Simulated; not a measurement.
# F10As2, PBE: a self-consistent calculation at fixed positions

Program: an electronic-structure code (development build), plane waves with its own PAW datasets. The cell is strained, with displaced atoms. It was generated, and needn't be a real material.

## Input

Lengths are in Å, energies in eV and positions fractional. Keys for the starting density, mixing and convergence are left out.

```yaml
crystal:
  lattice:
    - [2.810564, 5.03556, 0.029615]
    - [-3.102001, 5.203821, 0.038901]
    - [-0.01032, 0.043965, 6.436562]
  atoms:
    - { symbol: F, position: [0.346826, 0.34234, 0.976473] }
    - { symbol: F, position: [0.672936, 0.67033, 0.467141] }
    - { symbol: F, position: [0.330307, 0.334265, 0.507065] }
    - { symbol: F, position: [0.647417, 0.669696, 0.020154] }
    - { symbol: F, position: [0.16223, 0.186668, 0.249496] }
    - { symbol: F, position: [0.806942, 0.368933, 0.738163] }
    - { symbol: F, position: [0.680673, 0.157361, 0.252958] }
    - { symbol: F, position: [0.851111, 0.838395, 0.741769] }
    - { symbol: F, position: [0.16874, 0.657025, 0.239032] }
    - { symbol: F, position: [0.339864, 0.843346, 0.742713] }
    - { symbol: As, position: [0.323236, 0.354063, 0.265038] }
    - { symbol: As, position: [0.676192, 0.664604, 0.761859] }
kpoints:
  mp_grid: { grid: [4, 4, 3], shift: [0.0, 0.5, 0.5] }
magnetization:
  spin_polarized: false
scf:
  occupations: { method: fermi_dirac }
  lower_state_search: "off"
hamiltonian:
  pseudopotentials: { kind: paw }
  xc: pbe
basis:
  ecutwfc: 420
```

## Result

- Free energy: -17790.8706 eV per cell, -1482.5725 eV per atom (its zero depends on the PAW datasets)
- Energy extrapolated to zero smearing: -17790.8706 eV per cell
- Valence electrons: 100
- k-points at the start of the run: 24
- Spin: not polarised

Electrons near each atom are the smooth valence density's integral over a sphere (radii in Å: F 0.96, As 1.40). The spheres may overlap, only waves up to 11 Å⁻¹ are summed, and the values aren't ionic charges.

| Atom | Electrons |
|---|---|
| F 1 | 6.68 |
| F 2 | 6.67 |
| F 3 | 6.91 |
| F 4 | 6.78 |
| F 5 | 6.75 |
| F 6 | 6.87 |
| F 7 | 6.68 |
| F 8 | 6.66 |
| F 9 | 6.83 |
| F 10 | 6.75 |
| As 11 | 17.84 |
| As 12 | 17.37 |

Long-wave Fourier components of the smooth valence density, as the integral over the cell of the density times exp(-iG·r), in electrons:

| h k l | d, Å | Re | Im |
|---|---|---|---|
| 0 0 1 | 6.436 | -1.01 | -0.98 |
| 0 1 0 | 5.245 | -21.7 | 1.32 |
| 1 1 0 | 5.113 | -18.3 | 1.28 |
| 1 0 0 | 4.992 | -18.1 | 0.46 |
| 0 1 1 | 4.084 | -27.8 | 3.45 |
| 0 1 -1 | 4.048 | 26.9 | 0.45 |
| 1 1 1 | 4.030 | 29.2 | -1.13 |
| 1 1 -1 | 3.978 | -25.8 | -1.01 |
| 1 0 1 | 3.953 | -28.7 | -0.20 |
| 1 0 -1 | 3.937 | 26.2 | 1.31 |
| 0 0 2 | 3.218 | -31.4 | 2.94 |
| 1 2 0 | 3.028 | 30.5 | -0.96 |
| 1 -1 0 | 2.953 | 30.1 | 1.22 |
| 2 1 0 | 2.882 | 29.5 | 2.43 |

This state isn't known to be the ground state.
